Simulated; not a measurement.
# Ca4In6Ag2, a composed functional: a self-consistent calculation at fixed positions

Program: an electronic-structure code (development build), plane waves with its own PAW datasets. The cell is a known structure type with other elements put in, then strained and with its atoms displaced. It was generated, and needn't be a real material.

## Input

Lengths are in Å, energies in eV and positions fractional. Keys for the starting density, mixing and convergence are left out.

```yaml
crystal:
  lattice:
    - [-4.582725, 7.690731, -0.012695]
    - [4.621822, 0.014963, 4.765398]
    - [4.523237, 7.656359, 0.119715]
  atoms:
    - { symbol: Ca, position: [0.256177, 0.504418, 0.74441] }
    - { symbol: Ca, position: [0.769897, 0.490433, 0.222761] }
    - { symbol: Ca, position: [0.261864, 0.447833, 0.268313] }
    - { symbol: Ca, position: [0.739962, 0.484505, 0.739235] }
    - { symbol: In, position: [0.83532, 0.99577, 0.336471] }
    - { symbol: In, position: [0.16894, 0.016891, 0.673351] }
    - { symbol: In, position: [0.689938, 0.082657, 0.144139] }
    - { symbol: In, position: [0.335997, 0.022395, 0.800702] }
    - { symbol: In, position: [0.171266, 0.998096, 0.121799] }
    - { symbol: In, position: [0.864904, 0.999726, 0.846796] }
    - { symbol: Ag, position: [0.655732, 0.984762, 0.694114] }
    - { symbol: Ag, position: [0.321114, 0.029755, 0.323507] }
kpoints:
  mp_grid: { grid: [3, 4, 3], shift: [0.5, 0.5, 0.5] }
magnetization:
  spin_polarized: false
scf:
  occupations: { method: methfessel_paxton, width: 0.142 }
  lower_state_search: "off"
hamiltonian:
  pseudopotentials: { kind: paw }
  xc: { exchange: r2scan, correlation: pbe }
basis:
  ecutwfc: 500
```

## Result

- Free energy: -56162.9061 eV per cell, -4680.2422 eV per atom (its zero depends on the PAW datasets)
- Energy extrapolated to zero smearing: -56162.9074 eV per cell
- Valence electrons: 156
- k-points at the start of the run: 18
- Spin: not polarised

Electrons near each atom are the smooth valence density's integral over a sphere (radii in Å: Ca 1.40, In 1.40, Ag 1.40). The spheres may overlap, only waves up to 11 Å⁻¹ are summed, and the values aren't ionic charges.

| Atom | Electrons |
|---|---|
| Ca 1 | 8.34 |
| Ca 2 | 8.38 |
| Ca 3 | 8.31 |
| Ca 4 | 8.29 |
| In 5 | 11.62 |
| In 6 | 12.05 |
| In 7 | 11.65 |
| In 8 | 11.96 |
| In 9 | 11.72 |
| In 10 | 11.76 |
| Ag 11 | 18.11 |
| Ag 12 | 18.17 |

Long-wave Fourier components of the smooth valence density, as its integral over the cell times exp(-iG·r), in electrons:

| h k l | d, Å | Re | Im |
|---|---|---|---|
| 1 0 1 | 7.673 | -1.33 | 1.34 |
| 0 1 1 | 6.099 | -8.45 | 2.68 |
| 1 -1 0 | 6.081 | 0.97 | -6.59 |
| 1 0 0 | 5.974 | -3.33 | -2.03 |
| 0 0 1 | 5.909 | 0.04 | 4.46 |
| 0 1 0 | 4.697 | 62.0 | -12.0 |
| 1 -1 -1 | 4.551 | 10.6 | -1.61 |
| 1 1 2 | 4.059 | 8.47 | -3.62 |
| 2 -1 1 | 4.043 | 6.92 | 0.90 |
| 2 0 1 | 4.036 | 15.7 | 3.59 |
| 1 1 1 | 4.031 | 4.47 | -1.67 |
| 1 -1 1 | 3.982 | -11.4 | -1.28 |
| 1 0 2 | 3.977 | 16.2 | 3.73 |
| 2 -1 0 | 3.928 | -15.1 | -8.83 |

This state isn't known to be the ground state.
